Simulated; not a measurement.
# H2Rh2S2KNi2, r2SCAN +U: a self-consistent calculation at fixed positions

Program: an electronic-structure code (development build), plane waves with its own PAW datasets. The cell is a stack of two films. It was generated, and needn't be a real material.

## Input

Lengths are in Å, energies in eV and positions fractional. Keys for the starting density, mixing and convergence are left out.

```yaml
crystal:
  lattice:
    - [3.355903, 0.012621, -0.01503]
    - [-0.0135, -3.556383, 0.044484]
    - [-0.049794, -0.137777, 11.00785]
  atoms:
    - { symbol: H, position: [0.229401, 0.03944, 0.0473] }
    - { symbol: Rh, position: [0.749503, 0.02327, 0.195373], spin: -1.0 }
    - { symbol: Rh, position: [0.672111, 0.499762, 0.055986], spin: -1.0 }
    - { symbol: H, position: [0.354046, 0.464631, 0.207798] }
    - { symbol: S, position: [0.276828, 0.064579, 0.387904] }
    - { symbol: S, position: [0.735988, 0.591261, 0.704075] }
    - { symbol: K, position: [0.160105, 0.046435, 0.874863] }
    - { symbol: Ni, position: [0.219325, 0.560995, 0.516911], spin: 2.0 }
    - { symbol: Ni, position: [0.674712, 0.023924, 0.531927], spin: 2.0 }
kpoints:
  mp_grid: { grid: [5, 5, 2], shift: [0.0, 0.5, 0.5] }
magnetization:
  spin_polarized: true
scf:
  occupations: { method: fermi_dirac }
hamiltonian:
  pseudopotentials: { kind: paw }
  xc: r2scan
  hubbard:
    projectors: atomic
    sites:
      - { species: Ni, l: d, u: 4.28, j: 0.56 }
      - { species: Rh, l: d, u: 2.73, j: 0.67 }
basis:
  ecutwfc: 500
```

## Result

- Free energy: -27898.7527 eV per cell, -3099.8614 eV per atom (its zero depends on the PAW datasets)
- Energy extrapolated to zero smearing: -27898.7080 eV per cell
- Valence electrons: 93
- k-points at the start of the run: 25
- Spin: collinear
- Total spin moment of the cell: about -0.3 μB

Electrons near each atom are the smooth valence density's integral over a sphere (radii in Å: H 0.66, Rh 1.40, S 1.32, K 1.40, Ni 1.38). The spheres may overlap, only waves up to 11 Å⁻¹ are summed, and the values aren't ionic charges. The spin moments are the program's own, from other spheres that don't overlap.

| Atom | Electrons | Spin moment, μB |
|---|---|---|
| H 1 | 0.56 | 0.01 |
| Rh 2 | 16.21 | -1.16 |
| Rh 3 | 16.39 | -0.68 |
| H 4 | 0.52 | -0.01 |
| S 5 | 5.61 | 0.04 |
| S 6 | 5.28 | 0.03 |
| K 7 | 8.03 | -0.01 |
| Ni 8 | 17.75 | 0.96 |
| Ni 9 | 17.89 | 0.98 |

Long-wave Fourier components of the smooth valence density, as its integral over the cell times exp(-iG·r), in electrons:

| h k l | d, Å | Re | Im |
|---|---|---|---|
| 0 0 1 | 11.005 | -12.5 | -9.10 |
| 0 0 2 | 5.503 | 27.6 | -20.3 |
| 0 0 3 | 3.668 | -30.4 | 7.07 |
| 0 1 0 | 3.555 | 6.43 | 0.01 |
| 0 1 1 | 3.408 | -8.29 | -10.4 |
| 0 1 -1 | 3.359 | -1.71 | 0.75 |
| 1 0 0 | 3.356 | -7.51 | 14.7 |
| 1 0 -1 | 3.218 | -9.84 | 8.63 |
| 1 0 1 | 3.202 | 11.9 | 15.3 |
| 0 1 2 | 3.021 | -10.7 | 8.99 |
| 0 1 -2 | 2.953 | -15.2 | -2.90 |
| 1 0 -2 | 2.876 | -27.8 | -13.0 |
| 1 0 2 | 2.854 | 15.0 | 2.06 |
| 0 0 4 | 2.751 | 19.2 | -12.1 |

This state isn't known to be the ground state.
